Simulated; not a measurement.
# Ir8Mg4, PBE: a self-consistent calculation at fixed positions

Program: an electronic-structure code (development build), plane waves with its own PAW datasets. The cell is strained, with displaced atoms. It was generated, and needn't be a real material.

## Input

Lengths are in Å, energies in eV and positions fractional. Keys for the starting density, mixing and convergence are left out.

```yaml
crystal:
  lattice:
    - [5.271241, -0.068656, -0.050793]
    - [-2.695079, 4.557762, 0.016845]
    - [-0.082394, -0.016018, 8.161614]
  atoms:
    - { symbol: Ir, position: [0.993249, 0.952241, 0.990801] }
    - { symbol: Ir, position: [0.056774, 0.008615, 0.517179] }
    - { symbol: Ir, position: [0.76836, 0.633173, 0.236569] }
    - { symbol: Ir, position: [0.188735, 0.823665, 0.759491] }
    - { symbol: Ir, position: [0.343697, 0.240627, 0.227369] }
    - { symbol: Ir, position: [0.176107, 0.352739, 0.760279] }
    - { symbol: Ir, position: [0.813423, 0.137024, 0.237837] }
    - { symbol: Ir, position: [0.727402, 0.847652, 0.744298] }
    - { symbol: Mg, position: [0.316425, 0.710695, 0.094589] }
    - { symbol: Mg, position: [0.64371, 0.322303, 0.561663] }
    - { symbol: Mg, position: [0.374294, 0.650614, 0.467272] }
    - { symbol: Mg, position: [0.687842, 0.342598, 0.938952] }
kpoints:
  mp_grid: { grid: [4, 4, 3], shift: [0.5, 0.0, 0.0] }
magnetization:
  spin_polarized: false
scf:
  occupations: { method: fermi_dirac }
  lower_state_search: "off"
hamiltonian:
  pseudopotentials: { kind: paw }
  xc: pbe
basis:
  ecutwfc: 420
```

## Result

- Free energy: -103176.6546 eV per cell, -8598.0545 eV per atom (its zero depends on the PAW datasets)
- Energy extrapolated to zero smearing: -103176.5165 eV per cell
- Valence electrons: 176
- k-points at the start of the run: 24
- Spin: not polarised

Electrons near each atom are the smooth valence density's integral over a sphere (radii in Å: Ir 1.40, Mg 1.40). The spheres may overlap, only waves up to 11 Å⁻¹ are summed, and the values aren't ionic charges.

| Atom | Electrons |
|---|---|
| Ir 1 | 16.53 |
| Ir 2 | 16.25 |
| Ir 3 | 16.59 |
| Ir 4 | 16.39 |
| Ir 5 | 16.59 |
| Ir 6 | 16.27 |
| Ir 7 | 16.12 |
| Ir 8 | 16.52 |
| Mg 9 | 9.15 |
| Mg 10 | 9.01 |
| Mg 11 | 9.07 |
| Mg 12 | 9.07 |

Long-wave Fourier components of the smooth valence density, as its integral over the cell times exp(-iG·r), in electrons:

| h k l | d, Å | Re | Im |
|---|---|---|---|
| 0 0 1 | 8.160 | 4.82 | 2.67 |
| 1 -1 0 | 4.606 | 29.8 | -3.41 |
| 0 1 0 | 4.522 | 16.9 | 2.22 |
| 1 0 0 | 4.502 | 16.4 | -0.02 |
| 0 0 2 | 4.080 | -27.6 | -10.9 |
| 1 -1 -1 | 4.037 | 2.29 | -0.43 |
| 1 -1 1 | 3.985 | -9.29 | -6.95 |
| 1 0 -1 | 3.974 | -8.27 | -6.92 |
| 0 1 -1 | 3.963 | 14.3 | -2.91 |
| 0 1 1 | 3.948 | -11.8 | 8.54 |
| 1 0 1 | 3.910 | 19.2 | 14.8 |
| 1 -1 -2 | 3.077 | -3.24 | -10.2 |
| 1 0 -2 | 3.052 | 3.83 | -7.12 |
| 0 1 -2 | 3.036 | 4.08 | 4.46 |

This state isn't known to be the ground state.
